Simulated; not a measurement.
# Te2Be2As2, r2SCAN: a self-consistent calculation at fixed positions

Program: an electronic-structure code (development build), plane waves with its own PAW datasets. The cell is a known structure type with other elements put in, at an estimated volume. It was generated, and needn't be a real material.

## Input

Lengths are in Å, energies in eV and positions fractional. Keys for the starting density, mixing and convergence are left out.

```yaml
crystal:
  lattice:
    - [4.098544, 0.0, 0.0]
    - [-2.049272, 3.549446, 0.0]
    - [0.0, 0.0, 9.600464]
  atoms:
    - { symbol: Te, position: [0.0, 0.0, 0.0] }
    - { symbol: Te, position: [0.0, 0.0, 0.5] }
    - { symbol: Be, position: [0.3333, 0.6667, 0.75] }
    - { symbol: Be, position: [0.6666, 0.3333, 0.25] }
    - { symbol: As, position: [0.3333, 0.6667, 0.25] }
    - { symbol: As, position: [0.6666, 0.3333, 0.75] }
kpoints:
  mp_grid: { grid: [5, 5, 2], shift: [0.0, 0.0, 0.0] }
magnetization:
  spin_polarized: false
scf:
  occupations: { method: fermi_dirac }
  lower_state_search: "off"
hamiltonian:
  pseudopotentials: { kind: paw }
  xc: r2scan
basis:
  ecutwfc: 500
```

## Result

- Free energy: -23902.9700 eV per cell, -3983.8283 eV per atom (its zero depends on the PAW datasets)
- Energy extrapolated to zero smearing: -23902.8905 eV per cell
- Valence electrons: 66
- k-points at the start of the run: 18
- Spin: not polarised

Electrons near each atom are the smooth valence density's integral over a sphere (radii in Å: Te 1.40, Be 1.31, As 1.40). The spheres may overlap, only waves up to 11 Å⁻¹ are summed, and the values aren't ionic charges.

| Atom | Electrons |
|---|---|
| Te 1 | 13.90 |
| Te 2 | 13.90 |
| Be 3 | 1.56 |
| Be 4 | 1.56 |
| As 5 | 13.93 |
| As 6 | 13.93 |

Long-wave Fourier components of the smooth valence density, as its integral over the cell times exp(-iG·r), in electrons:

| h k l | d, Å | Re | Im |
|---|---|---|---|
| 0 0 2 | 4.800 | -2.13 | 0.00 |
| 0 1 0 | 3.549 | 9.55 | 0.00 |
| 1 0 0 | 3.549 | 9.55 | 0.00 |
| 1 -1 0 | 3.549 | 9.55 | 0.00 |
| 0 1 1 | 3.329 | 17.5 | 0.00 |
| 0 1 -1 | 3.329 | -17.5 | 0.00 |
| 1 0 1 | 3.329 | -17.5 | -0.01 |
| 1 0 -1 | 3.329 | 17.5 | 0.01 |
| 1 -1 1 | 3.329 | 17.5 | 0.01 |
| 1 -1 -1 | 3.329 | -17.5 | -0.01 |
| 0 1 2 | 2.854 | 27.9 | 0.00 |
| 0 1 -2 | 2.854 | 27.9 | 0.00 |
| 1 0 2 | 2.854 | 27.9 | 0.00 |
| 1 0 -2 | 2.854 | 27.9 | 0.00 |

This state isn't known to be the ground state.
